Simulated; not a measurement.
# Cs4Y2S6, r2SCAN: a self-consistent calculation at fixed positions

Program: an electronic-structure code (development build), plane waves with its own PAW datasets. The cell is a known structure type with other elements put in, at an estimated volume. It was generated, and needn't be a real material.

## Input

Lengths are in Å, energies in eV and positions fractional. Keys for the starting density, mixing and convergence are left out.

```yaml
crystal:
  lattice:
    - [8.620276, 0.0, 0.0]
    - [0.0, 4.100128, 0.0]
    - [-1.455937, 0.0, 11.094825]
  atoms:
    - { symbol: Cs, position: [0.06374, 0.25, 0.66029] }
    - { symbol: Cs, position: [0.93626, 0.75, 0.33971] }
    - { symbol: Cs, position: [0.75009, 0.25, 0.00227] }
    - { symbol: Cs, position: [0.24991, 0.75, 0.99773] }
    - { symbol: "Y", position: [0.41111, 0.25, 0.33548] }
    - { symbol: "Y", position: [0.58889, 0.75, 0.66452] }
    - { symbol: S, position: [0.1362, 0.25, 0.1927] }
    - { symbol: S, position: [0.8638, 0.75, 0.8073] }
    - { symbol: S, position: [0.4565, 0.25, 0.7868] }
    - { symbol: S, position: [0.5435, 0.75, 0.2132] }
    - { symbol: S, position: [0.6888, 0.25, 0.51506] }
    - { symbol: S, position: [0.3112, 0.75, 0.48494] }
kpoints:
  mp_grid: { grid: [2, 5, 2], shift: [0.5, 0.5, 0.0] }
magnetization:
  spin_polarized: false
scf:
  occupations: { method: cold, width: 0.0525 }
  lower_state_search: "off"
hamiltonian:
  pseudopotentials: { kind: paw }
  xc: r2scan
basis:
  ecutwfc: 500
```

## Result

- Free energy: -35916.5464 eV per cell, -2993.0455 eV per atom (its zero depends on the PAW datasets)
- Energy extrapolated to zero smearing: -35916.5490 eV per cell
- Valence electrons: 94
- k-points at the start of the run: 6
- Spin: not polarised

Electrons near each atom are the smooth valence density's integral over a sphere (radii in Å: Cs 1.40, Y 1.40, S 1.32). The spheres may overlap, only waves up to 11 Å⁻¹ are summed, and the values aren't ionic charges.

| Atom | Electrons |
|---|---|
| Cs 1 | 6.71 |
| Cs 2 | 6.71 |
| Cs 3 | 6.71 |
| Cs 4 | 6.71 |
| Y 5 | 8.73 |
| Y 6 | 8.73 |
| S 7 | 5.27 |
| S 8 | 5.27 |
| S 9 | 5.27 |
| S 10 | 5.27 |
| S 11 | 5.27 |
| S 12 | 5.27 |

Long-wave Fourier components of the smooth valence density, as its integral over the cell times exp(-iG·r), in electrons:

| h k l | d, Å | Re | Im |
|---|---|---|---|
| 0 0 1 | 11.095 | -7.57 | 0.00 |
| 1 0 0 | 8.547 | -9.97 | 0.00 |
| 1 0 -1 | 7.242 | 14.3 | 0.00 |
| 1 0 1 | 6.381 | -3.98 | 0.00 |
| 0 0 2 | 5.547 | -7.44 | 0.00 |
| 1 0 -2 | 4.957 | 0.17 | 0.00 |
| 1 0 2 | 4.399 | 3.42 | 0.00 |
| 2 0 0 | 4.274 | 3.04 | 0.00 |
| 2 0 -1 | 4.174 | -15.0 | 0.00 |
| 0 1 1 | 3.846 | -2.90 | 0.00 |
| 0 1 -1 | 3.846 | 2.90 | 0.00 |
| 2 0 1 | 3.825 | -3.49 | 0.00 |
| 0 0 3 | 3.698 | 11.7 | 0.00 |
| 1 1 0 | 3.697 | -2.33 | 0.00 |

This state isn't known to be the ground state.
